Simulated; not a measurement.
# Sb2Te4In, a composed functional: a self-consistent calculation at fixed positions

Program: an electronic-structure code (development build), plane waves with its own PAW datasets. The cell is a known structure type with other elements put in, then strained and with its atoms displaced. It was generated, and needn't be a real material.

## Input

Lengths are in Å, energies in eV and positions fractional. Keys for the starting density, mixing and convergence are left out.

```yaml
crystal:
  lattice:
    - [4.375157, 0.020214, 0.003182]
    - [-2.170073, 3.718774, -0.024745]
    - [-2.171481, 1.146627, 14.294339]
  atoms:
    - { symbol: Sb, position: [0.465056, 0.600276, 0.297289] }
    - { symbol: Sb, position: [0.558767, 0.392328, 0.69221] }
    - { symbol: Te, position: [0.152714, 0.850995, 0.443049] }
    - { symbol: Te, position: [0.851035, 0.134845, 0.558029] }
    - { symbol: In, position: [0.021292, 0.972461, 0.986976] }
    - { symbol: Te, position: [0.306204, 0.70195, 0.840425] }
    - { symbol: Te, position: [0.683431, 0.316123, 0.149563] }
kpoints:
  mp_grid: { grid: [5, 5, 2], shift: [0.5, 0.0, 0.0] }
magnetization:
  spin_polarized: false
scf:
  occupations: { method: fermi_dirac }
  lower_state_search: "off"
hamiltonian:
  pseudopotentials: { kind: paw }
  xc: { exchange: b88, correlation: lyp }
basis:
  ecutwfc: 420
```

## Result

- Free energy: -46604.7224 eV per cell, -6657.8175 eV per atom (its zero depends on the PAW datasets)
- Energy extrapolated to zero smearing: -46604.6554 eV per cell
- Valence electrons: 107
- k-points at the start of the run: 26
- Spin: not polarised

Electrons near each atom are the smooth valence density's integral over a sphere (radii in Å: Sb 1.40, Te 1.40, In 1.40). The spheres may overlap, only waves up to 11 Å⁻¹ are summed, and the values aren't ionic charges.

| Atom | Electrons |
|---|---|
| Sb 1 | 12.87 |
| Sb 2 | 12.91 |
| Te 3 | 14.09 |
| Te 4 | 14.09 |
| In 5 | 11.28 |
| Te 6 | 14.04 |
| Te 7 | 14.02 |

Long-wave Fourier components of the smooth valence density, as its integral over the cell times exp(-iG·r), in electrons:

| h k l | d, Å | Re | Im |
|---|---|---|---|
| 0 0 1 | 14.303 | -8.39 | 1.37 |
| 0 0 2 | 7.151 | 1.35 | -0.30 |
| 0 0 3 | 4.768 | -6.99 | 2.16 |
| 1 0 0 | 3.773 | -6.36 | -0.16 |
| 1 -1 -1 | 3.741 | 4.82 | -1.29 |
| 1 0 -1 | 3.734 | -6.66 | -3.15 |
| 0 1 0 | 3.719 | -1.54 | 2.21 |
| 1 -1 0 | 3.707 | -1.60 | -4.97 |
| 0 1 1 | 3.666 | -2.62 | 3.41 |
| 0 0 4 | 3.576 | -0.14 | 1.42 |
| 1 0 1 | 3.567 | 3.25 | 0.53 |
| 1 -1 -2 | 3.539 | 9.74 | -2.60 |
| 0 1 -1 | 3.535 | -3.92 | -1.10 |
| 1 0 -2 | 3.473 | 1.88 | -3.62 |

This state isn't known to be the ground state.
